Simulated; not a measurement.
# Rh3C, PBE: a self-consistent calculation at fixed positions

Program: an electronic-structure code (development build), plane waves with its own PAW datasets. The cell is a known structure type with other elements put in, at an estimated volume. It was generated, and needn't be a real material.

## Input

Lengths are in Å, energies in eV and positions fractional. Keys for the starting density, mixing and convergence are left out.

```yaml
crystal:
  lattice:
    - [3.62716537, 0.0, 0.0]
    - [0.0, 3.62716537, 0.0]
    - [0.0, 0.0, 3.62716537]
  atoms:
    - { symbol: Rh, position: [0.0, 0.5, 0.5] }
    - { symbol: Rh, position: [0.5, 0.0, 0.5] }
    - { symbol: Rh, position: [0.5, 0.5, 0.0] }
    - { symbol: C, position: [0.0, 0.0, 0.0] }
kpoints:
  mp_grid: { grid: [5, 5, 5], shift: [0.5, 0.5, 0.5] }
magnetization:
  spin_polarized: true
  magnetic_field: 10.86
scf:
  occupations: { method: cold, width: 0.214 }
hamiltonian:
  pseudopotentials: { kind: paw }
  xc: pbe
basis:
  ecutwfc: 420
```

## Result

- Free energy: -19454.8426 eV per cell, -4863.7106 eV per atom (its zero depends on the PAW datasets)
- Energy extrapolated to zero smearing: -19454.8509 eV per cell
- Valence electrons: 55
- k-points at the start of the run: 10
- Spin: collinear, with every site's spin moment under 0.01 μB

Electrons near each atom are the smooth valence density's integral over a sphere (radii in Å: Rh 1.40, C 1.06). The spheres may overlap, only waves up to 11 Å⁻¹ are summed, and the values aren't ionic charges.

| Atom | Electrons |
|---|---|
| Rh 1 | 16.60 |
| Rh 2 | 16.60 |
| Rh 3 | 16.60 |
| C 4 | 3.28 |

Long-wave Fourier components of the smooth valence density, as its integral over the cell times exp(-iG·r), in electrons:

| h k l | d, Å | Re | Im |
|---|---|---|---|
| 0 0 1 | 3.627 | -9.58 | 0.00 |
| 0 1 0 | 3.627 | -9.58 | 0.00 |
| 1 0 0 | 3.627 | -9.58 | 0.00 |
| 0 1 1 | 2.565 | -7.40 | 0.00 |
| 0 1 -1 | 2.565 | -7.40 | 0.00 |
| 1 0 1 | 2.565 | -7.40 | 0.00 |
| 1 0 -1 | 2.565 | -7.40 | 0.00 |
| 1 1 0 | 2.565 | -7.40 | 0.00 |
| 1 -1 0 | 2.565 | -7.40 | 0.00 |
| 1 1 1 | 2.094 | 22.6 | 0.00 |
| 1 1 -1 | 2.094 | 22.6 | 0.00 |
| 1 -1 1 | 2.094 | 22.6 | 0.00 |
| 1 -1 -1 | 2.094 | 22.6 | 0.00 |
| 0 0 2 | 1.814 | 17.8 | 0.00 |

This state isn't known to be the ground state.
